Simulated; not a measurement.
# Cu4O8Rb4, PBE +U: a self-consistent calculation at fixed positions

Program: an electronic-structure code (development build), plane waves with its own PAW datasets. The cell matches entry 1527506 of the Crystallography Open Database, at 0.971 times its volume per atom.

## Input

Lengths are in Å, energies in eV and positions fractional. Keys for the starting density, mixing and convergence are left out.

```yaml
crystal:
  lattice:
    - [4.73385007, 0.0, 0.0]
    - [0.0, 11.90394933, 0.0]
    - [0.0, 0.0, -5.37757445]
  atoms:
    - { symbol: Cu, position: [0.0, 0.0, 0.75] }
    - { symbol: Cu, position: [0.5, 0.5, 0.75] }
    - { symbol: Cu, position: [0.0, 0.0, 0.25] }
    - { symbol: Cu, position: [0.5, 0.5, 0.25] }
    - { symbol: O, position: [0.0, 0.104, 0.0] }
    - { symbol: O, position: [0.5, 0.604, 0.0] }
    - { symbol: O, position: [0.0, 0.896, 0.5] }
    - { symbol: O, position: [0.5, 0.396, 0.5] }
    - { symbol: O, position: [0.0, 0.896, 0.0] }
    - { symbol: O, position: [0.5, 0.396, 0.0] }
    - { symbol: O, position: [0.0, 0.104, 0.5] }
    - { symbol: O, position: [0.5, 0.604, 0.5] }
    - { symbol: Rb, position: [0.0, 0.308, 0.75] }
    - { symbol: Rb, position: [0.5, 0.808, 0.75] }
    - { symbol: Rb, position: [0.0, 0.692, 0.25] }
    - { symbol: Rb, position: [0.5, 0.192, 0.25] }
kpoints:
  mp_grid: { grid: [4, 2, 4], shift: [0.5, 0.5, 0.0] }
magnetization:
  spin_polarized: true
scf:
  occupations: { method: fermi_dirac }
hamiltonian:
  pseudopotentials: { kind: paw }
  xc: pbe
  hubbard:
    projectors: all-electron-ortho-atomic
    sites: [{ species: Cu, l: d, u_eff: 3.99 }]
basis:
  ecutwfc: 420
```

## Result

- Free energy: -44101.2777 eV per cell, -2756.3299 eV per atom (its zero depends on the PAW datasets)
- Energy extrapolated to zero smearing: -44101.2758 eV per cell
- Valence electrons: 160
- k-points at the start of the run: 6
- Spin: collinear, with every site's spin moment under 0.01 μB

Electrons near each atom are the smooth valence density's integral over a sphere (radii in Å: Cu 1.40, O 0.95, Rb 1.40). The spheres may overlap, only waves up to 11 Å⁻¹ are summed, and the values aren't ionic charges.

| Atom | Electrons |
|---|---|
| Cu 1 | 19.95 |
| Cu 2 | 19.95 |
| Cu 3 | 19.95 |
| Cu 4 | 19.95 |
| O 5 | 5.63 |
| O 6 | 5.63 |
| O 7 | 5.63 |
| O 8 | 5.63 |
| O 9 | 5.63 |
| O 10 | 5.63 |
| O 11 | 5.63 |
| O 12 | 5.63 |
| Rb 13 | 7.49 |
| Rb 14 | 7.49 |
| Rb 15 | 7.49 |
| Rb 16 | 7.49 |

Long-wave Fourier components of the smooth valence density, as its integral over the cell times exp(-iG·r), in electrons:

| h k l | d, Å | Re | Im |
|---|---|---|---|
| 0 2 0 | 5.952 | 60.4 | 0.00 |
| 1 1 0 | 4.399 | 91.0 | 0.00 |
| 1 -1 0 | 4.399 | 91.0 | 0.00 |
| 0 2 1 | 3.990 | -15.0 | 0.00 |
| 0 2 -1 | 3.990 | 15.0 | 0.00 |
| 1 1 1 | 3.405 | 18.2 | 0.00 |
| 1 1 -1 | 3.405 | -18.2 | 0.00 |
| 1 -1 1 | 3.405 | -18.2 | 0.00 |
| 1 -1 -1 | 3.405 | 18.2 | 0.00 |
| 1 3 0 | 3.041 | 59.1 | 0.00 |
| 1 -3 0 | 3.041 | 59.1 | 0.00 |
| 0 4 0 | 2.976 | 27.9 | 0.00 |
| 0 0 2 | 2.689 | -35.6 | 0.00 |
| 1 3 1 | 2.647 | -6.47 | 0.00 |

This state isn't known to be the ground state.
